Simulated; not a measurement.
# Tl2K2O2, PBE: a self-consistent calculation at fixed positions

Program: an electronic-structure code (development build), plane waves with its own PAW datasets. The cell is strained, with displaced atoms. It was generated, and needn't be a real material. It carries a charge of -1 e.

## Input

Lengths are in Å, energies in eV and positions fractional. Keys for the starting density, mixing and convergence are left out.

```yaml
crystal:
  lattice:
    - [0.011373, 3.602592, -0.00212]
    - [6.412247, -1.781084, 0.037392]
    - [1.746555, 0.009136, -6.108428]
  atoms:
    - { symbol: Tl, position: [0.369359, 0.722617, 0.828351] }
    - { symbol: Tl, position: [0.605321, 0.279944, 0.141988] }
    - { symbol: K, position: [0.131896, 0.259433, 0.656251] }
    - { symbol: K, position: [0.850302, 0.738567, 0.335509] }
    - { symbol: O, position: [0.766772, 0.518279, 0.74716] }
    - { symbol: O, position: [0.261759, 0.508244, 0.237222] }
kpoints:
  mp_grid: { grid: [5, 3, 3], shift: [0.0, 0.5, 0.0] }
magnetization:
  spin_polarized: false
scf:
  occupations: { method: fermi_dirac, width: 0.1408 }
  lower_state_search: "off"
hamiltonian:
  pseudopotentials: { kind: paw }
  xc: pbe
total_charge: -1
basis:
  ecutwfc: 420
```

## Result

- Free energy: -27091.2255 eV per cell, -4515.2043 eV per atom (its zero depends on the PAW datasets)
- Energy extrapolated to zero smearing: -27091.1466 eV per cell
- Valence electrons: 57
- k-points at the start of the run: 23
- Spin: not polarised

Electrons near each atom are the smooth valence density's integral over a sphere (radii in Å: Tl 1.40, K 1.40, O 0.95). The spheres may overlap, only waves up to 11 Å⁻¹ are summed, and the values aren't ionic charges.

| Atom | Electrons |
|---|---|
| Tl 1 | 11.34 |
| Tl 2 | 11.31 |
| K 3 | 7.94 |
| K 4 | 7.97 |
| O 5 | 5.58 |
| O 6 | 5.56 |

Long-wave Fourier components of the smooth valence density, as the integral over the cell of the density times exp(-iG·r), in electrons:

| h k l | d, Å | Re | Im |
|---|---|---|---|
| 0 1 0 | 6.181 | -16.3 | 0.98 |
| 0 0 1 | 6.118 | 4.34 | 0.89 |
| 0 1 1 | 5.087 | -6.90 | -1.15 |
| 0 1 -1 | 3.859 | 2.75 | -1.13 |
| 1 0 0 | 3.464 | -4.45 | -0.54 |
| 1 -1 0 | 3.453 | -0.12 | -0.31 |
| 1 0 1 | 3.119 | -3.87 | 0.99 |
| 0 2 1 | 3.117 | 1.66 | -0.18 |
| 1 -1 -1 | 3.107 | -1.51 | 0.55 |
| 0 1 2 | 3.093 | -11.5 | -2.52 |
| 0 2 0 | 3.090 | -14.5 | -1.44 |
| 0 0 2 | 3.059 | -19.0 | -2.14 |
| 1 0 -1 | 2.920 | -14.0 | -1.32 |
| 1 -1 1 | 2.916 | -13.8 | -2.75 |

This state isn't known to be the ground state.
